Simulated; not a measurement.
# Si2ReCu2, a composed functional: a self-consistent calculation at fixed positions

Program: an electronic-structure code (development build), plane waves with its own PAW datasets. The cell is a known structure type with other elements put in, then strained and with its atoms displaced. It was generated, and needn't be a real material.

## Input

Lengths are in Å, energies in eV and positions fractional. Keys for the starting density, mixing and convergence are left out.

```yaml
crystal:
  lattice:
    - [0.052163, 3.795834, -0.000937]
    - [3.734786, 0.052163, 0.015186]
    - [1.87468, 1.925159, -4.603097]
  atoms:
    - { symbol: Si, position: [0.39019, 0.341301, 0.263171] }
    - { symbol: Si, position: [0.603744, 0.65138, 0.761924] }
    - { symbol: Re, position: [0.058591, 0.015007, 0.993557] }
    - { symbol: Cu, position: [0.687359, 0.302518, 0.533768] }
    - { symbol: Cu, position: [0.278184, 0.763887, 0.467977] }
kpoints:
  mp_grid: { grid: [5, 5, 4], shift: [0.5, 0.0, 0.0] }
magnetization:
  spin_polarized: false
scf:
  occupations: { method: gaussian, width: 0.0702 }
  lower_state_search: "off"
hamiltonian:
  pseudopotentials: { kind: paw }
  xc: { exchange: pbe, correlation: pbe }
basis:
  ecutwfc: 420
```

## Result

- Free energy: -25385.6434 eV per cell, -5077.1287 eV per atom (its zero depends on the PAW datasets)
- Energy extrapolated to zero smearing: -25385.6374 eV per cell
- Valence electrons: 61
- k-points at the start of the run: 51
- Spin: not polarised

Electrons near each atom are the smooth valence density's integral over a sphere (radii in Å: Si 1.40, Re 1.40, Cu 1.40). The spheres may overlap, only waves up to 11 Å⁻¹ are summed, and the values aren't ionic charges.

| Atom | Electrons |
|---|---|
| Si 1 | 4.35 |
| Si 2 | 4.19 |
| Re 3 | 13.43 |
| Cu 4 | 19.53 |
| Cu 5 | 19.49 |

Long-wave Fourier components of the smooth valence density, as its integral over the cell times exp(-iG·r), in electrons:

| h k l | d, Å | Re | Im |
|---|---|---|---|
| 0 0 1 | 4.610 | -21.4 | 0.64 |
| 1 0 1 | 3.510 | 9.52 | -2.76 |
| 1 0 0 | 3.508 | -2.32 | -4.50 |
| 0 1 0 | 3.470 | 4.02 | -0.16 |
| 0 1 1 | 3.451 | 16.6 | -2.50 |
| 1 1 1 | 2.699 | -19.3 | -0.13 |
| 1 -1 0 | 2.625 | -15.7 | -9.79 |
| 1 0 2 | 2.389 | 9.81 | -1.55 |
| 1 0 -1 | 2.388 | 18.2 | -1.04 |
| 0 1 -1 | 2.382 | 4.58 | -0.28 |
| 0 1 2 | 2.363 | -6.28 | 2.75 |
| 1 1 0 | 2.335 | 30.1 | -5.19 |
| 1 1 2 | 2.324 | 29.7 | -4.90 |
| 0 0 2 | 2.305 | 28.2 | 0.37 |

This state isn't known to be the ground state.
